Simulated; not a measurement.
# Na2Ni2Te4, a composed functional: a self-consistent calculation at fixed positions

Program: an electronic-structure code (development build), plane waves with its own PAW datasets. The cell is a known structure type with other elements put in, at an estimated volume. It was generated, and needn't be a real material.

## Input

Lengths are in Å, energies in eV and positions fractional. Keys for the starting density, mixing and convergence are left out.

```yaml
crystal:
  lattice:
    - [-4.00215, 4.00215, 3.492872]
    - [4.00215, -4.00215, 3.492872]
    - [4.00215, 4.00215, -3.492872]
  atoms:
    - { symbol: Na, position: [0.25, 0.25, 0.0] }
    - { symbol: Na, position: [0.75, 0.75, 0.0] }
    - { symbol: Ni, position: [0.75, 0.25, 0.5] }
    - { symbol: Ni, position: [0.25, 0.75, 0.5] }
    - { symbol: Te, position: [0.68, 0.18, 0.86] }
    - { symbol: Te, position: [0.18, 0.32, 0.5] }
    - { symbol: Te, position: [0.32, 0.82, 0.14] }
    - { symbol: Te, position: [0.82, 0.68, 0.5] }
kpoints:
  mp_grid: { grid: [4, 4, 3], shift: [0.5, 0.5, 0.0] }
magnetization:
  spin_polarized: false
scf:
  occupations: { method: gaussian, width: 0.0526 }
  lower_state_search: "off"
hamiltonian:
  pseudopotentials: { kind: paw }
  xc: { exchange: pbe, correlation: pbe }
basis:
  ecutwfc: 420
```

## Result

- Free energy: -42573.5526 eV per cell, -5321.6941 eV per atom (its zero depends on the PAW datasets)
- Energy extrapolated to zero smearing: -42573.5467 eV per cell
- Valence electrons: 118
- k-points at the start of the run: 16
- Spin: not polarised

Electrons near each atom are the smooth valence density's integral over a sphere (radii in Å: Na 1.40, Ni 1.38, Te 1.40). The spheres may overlap, only waves up to 11 Å⁻¹ are summed, and the values aren't ionic charges.

| Atom | Electrons |
|---|---|
| Na 1 | 8.18 |
| Na 2 | 8.18 |
| Ni 3 | 17.26 |
| Ni 4 | 17.26 |
| Te 5 | 14.00 |
| Te 6 | 14.00 |
| Te 7 | 14.00 |
| Te 8 | 14.00 |

Long-wave Fourier components of the smooth valence density, as its integral over the cell times exp(-iG·r), in electrons:

| h k l | d, Å | Re | Im |
|---|---|---|---|
| 0 0 1 | 5.660 | -26.7 | 0.00 |
| 1 -1 0 | 5.660 | -26.7 | 0.00 |
| 1 -1 1 | 4.002 | 15.5 | 0.00 |
| 1 -1 -1 | 4.002 | 15.5 | 0.00 |
| 1 1 -1 | 3.493 | -0.74 | 0.00 |
| 0 1 1 | 3.186 | 27.5 | 0.00 |
| 0 1 -2 | 3.186 | -27.5 | 0.00 |
| 1 0 1 | 3.186 | -27.5 | 0.00 |
| 1 0 -2 | 3.186 | 27.5 | 0.00 |
| 1 -2 0 | 3.186 | -27.5 | 0.00 |
| 1 -2 1 | 3.186 | 27.5 | 0.00 |
| 2 -1 0 | 3.186 | 27.5 | 0.00 |
| 2 -1 -1 | 3.186 | -27.5 | 0.00 |
| 0 2 -1 | 2.972 | 7.13 | 0.00 |

This state isn't known to be the ground state.
